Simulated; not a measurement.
# V2Sb2Ca, r2SCAN +U with spin-orbit coupling: a self-consistent calculation at fixed positions

Program: an electronic-structure code (development build), plane waves with its own PAW datasets. The cell is a known structure type with other elements put in, at an estimated volume. It was generated, and needn't be a real material.

## Input

Lengths are in Å, energies in eV and positions fractional. Keys for the starting density, mixing and convergence are left out.

```yaml
crystal:
  lattice:
    - [2.192337, 3.797237, 0.0]
    - [-2.192337, 3.797237, 0.0]
    - [0.0, 0.0, 7.165061]
  atoms:
    - { symbol: V, position: [0.3333, 0.3334, 0.6297], spin: 2, spin_axis: [0.0, 0.0, 1.0] }
    - { symbol: V, position: [0.6667, 0.6666, 0.3703], spin: -2, spin_axis: [0.0, 0.0, 1.0] }
    - { symbol: Sb, position: [0.3333, 0.3334, 0.2387] }
    - { symbol: Sb, position: [0.6667, 0.6666, 0.7613] }
    - { symbol: Ca, position: [0.0, 0.0, 0.0] }
kpoints:
  mp_grid: { grid: [5, 5, 3], shift: [0.0, 0.0, 0.5] }
magnetization:
  noncollinear: true
  spin_orbit: true
scf:
  occupations: { method: fermi_dirac }
hamiltonian:
  pseudopotentials: { kind: paw_fr }
  xc: r2scan
  hubbard:
    projectors: all-electron-ortho-atomic
    sites: [{ species: V, l: d, u_eff: 5.24 }]
basis:
  ecutwfc: 500
```

## Result

- Free energy: -20627.1590 eV per cell, -4125.4318 eV per atom (its zero depends on the PAW datasets)
- Energy extrapolated to zero smearing: -20627.1530 eV per cell
- Valence electrons: 66
- k-points at the start of the run: 40
- Spin: spinor wavefunctions
- Total spin moment of the cell: about (0.0, 0.0, 0.0) μB

Electrons near each atom are the smooth valence density's integral over a sphere (radii in Å: V 1.40, Sb 1.40, Ca 1.40). The spheres may overlap, only waves up to 11 Å⁻¹ are summed, and the values aren't ionic charges. The spin moments are the program's own, under a smooth weight round each atom that overlaps its neighbours', so an atom can show some of a neighbour's spin and they needn't add up to the total.

| Atom | Electrons | Spin moment (x, y, z), μB |
|---|---|---|
| V 1 | 11.86 | 0.00, 0.00, 2.37 |
| V 2 | 11.86 | 0.00, 0.00, -2.37 |
| Sb 3 | 13.53 | 0.00, 0.00, 0.02 |
| Sb 4 | 13.53 | 0.00, 0.00, -0.02 |
| Ca 5 | 8.53 | 0.00, 0.00, 0.00 |

Eigenvalues of the Hubbard occupation matrices (spin and orbital together):

- V 1 3d: 0.04 0.05 0.06 0.07 0.09 0.12 0.14 0.97 0.98 0.98
- V 2 3d: 0.04 0.05 0.06 0.07 0.09 0.12 0.14 0.97 0.98 0.98

Long-wave Fourier components of the smooth valence density, as its integral over the cell times exp(-iG·r), in electrons:

| h k l | d, Å | Re | Im |
|---|---|---|---|
| 0 0 1 | 7.165 | -5.49 | 0.00 |
| 0 1 0 | 3.797 | -13.5 | 0.00 |
| 1 1 0 | 3.797 | -13.6 | 0.00 |
| 1 0 0 | 3.797 | -13.6 | 0.00 |
| 0 0 2 | 3.583 | -15.0 | 0.00 |
| 0 1 1 | 3.355 | 5.77 | 0.00 |
| 0 1 -1 | 3.355 | 17.2 | 0.00 |
| 1 0 1 | 3.355 | 5.83 | 0.00 |
| 1 0 -1 | 3.355 | 17.3 | 0.00 |
| 1 1 1 | 3.355 | 17.3 | 0.00 |
| 1 1 -1 | 3.355 | 5.83 | 0.00 |
| 0 1 2 | 2.606 | -1.74 | 0.00 |
| 0 1 -2 | 2.606 | 28.0 | 0.00 |
| 1 0 2 | 2.606 | -1.73 | 0.00 |

This state isn't known to be the ground state.
